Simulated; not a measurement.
# Ag2Sm2, PBE: a self-consistent calculation at fixed positions

Program: an electronic-structure code (development build), plane waves with its own PAW datasets. The cell matches entry 1509544 of the Crystallography Open Database, at 0.963 times its volume per atom.

## Input

Lengths are in Å, energies in eV and positions fractional. Keys for the starting density, mixing and convergence are left out.

```yaml
crystal:
  lattice:
    - [3.62671143, 3.62671143, 0.0]
    - [3.62671143, -3.62671143, 0.0]
    - [0.0, 0.0, 3.62671143]
  atoms:
    - { symbol: Ag, position: [0.0, 0.0, 0.0] }
    - { symbol: Ag, position: [0.5, 0.5, 0.0] }
    - { symbol: Sm, position: [0.0, 0.5, 0.5] }
    - { symbol: Sm, position: [0.5, 0.0, 0.5] }
kpoints:
  mp_grid: { grid: [4, 4, 5], shift: [0.0, 0.0, 0.5] }
magnetization:
  spin_polarized: true
scf:
  occupations: { method: fermi_dirac }
hamiltonian:
  pseudopotentials: { kind: paw }
  xc: pbe
basis:
  ecutwfc: 420
```

## Result

- Free energy: -31671.2863 eV per cell, -7917.8216 eV per atom (its zero depends on the PAW datasets)
- Energy extrapolated to zero smearing: -31671.0531 eV per cell
- Valence electrons: 70
- k-points at the start of the run: 18
- Spin: collinear
- Total spin moment of the cell: about 12.1 μB

Electrons near each atom are the smooth valence density's integral over a sphere (radii in Å: Ag 1.40, Sm 1.40). The spheres may overlap, only waves up to 11 Å⁻¹ are summed, and the values aren't ionic charges. The spin moments are the program's own, from other spheres that don't overlap.

| Atom | Electrons | Spin moment, μB |
|---|---|---|
| Ag 1 | 18.15 | 0.05 |
| Ag 2 | 18.15 | 0.05 |
| Sm 3 | 13.80 | 5.69 |
| Sm 4 | 13.80 | 5.69 |

Long-wave Fourier components of the smooth valence density, as its integral over the cell times exp(-iG·r), in electrons:

| h k l | d, Å | Re | Im |
|---|---|---|---|
| 0 0 1 | 3.627 | 8.04 | 0.00 |
| 1 1 0 | 3.627 | 8.02 | 0.00 |
| 1 -1 0 | 3.627 | 8.02 | 0.00 |
| 0 2 0 | 2.564 | 36.9 | 0.00 |
| 1 1 1 | 2.564 | 36.9 | 0.00 |
| 1 1 -1 | 2.564 | 36.9 | 0.00 |
| 1 -1 1 | 2.564 | 36.9 | 0.00 |
| 1 -1 -1 | 2.564 | 36.9 | 0.00 |
| 2 0 0 | 2.564 | 36.9 | 0.00 |
| 0 2 1 | 2.094 | 6.23 | 0.00 |
| 0 2 -1 | 2.094 | 6.23 | 0.00 |
| 2 0 1 | 2.094 | 6.23 | 0.00 |
| 2 0 -1 | 2.094 | 6.23 | 0.00 |
| 0 0 2 | 1.813 | 22.9 | 0.00 |

This state isn't known to be the ground state. An open f shell has many self-consistent states, and a run often ends in a higher one.
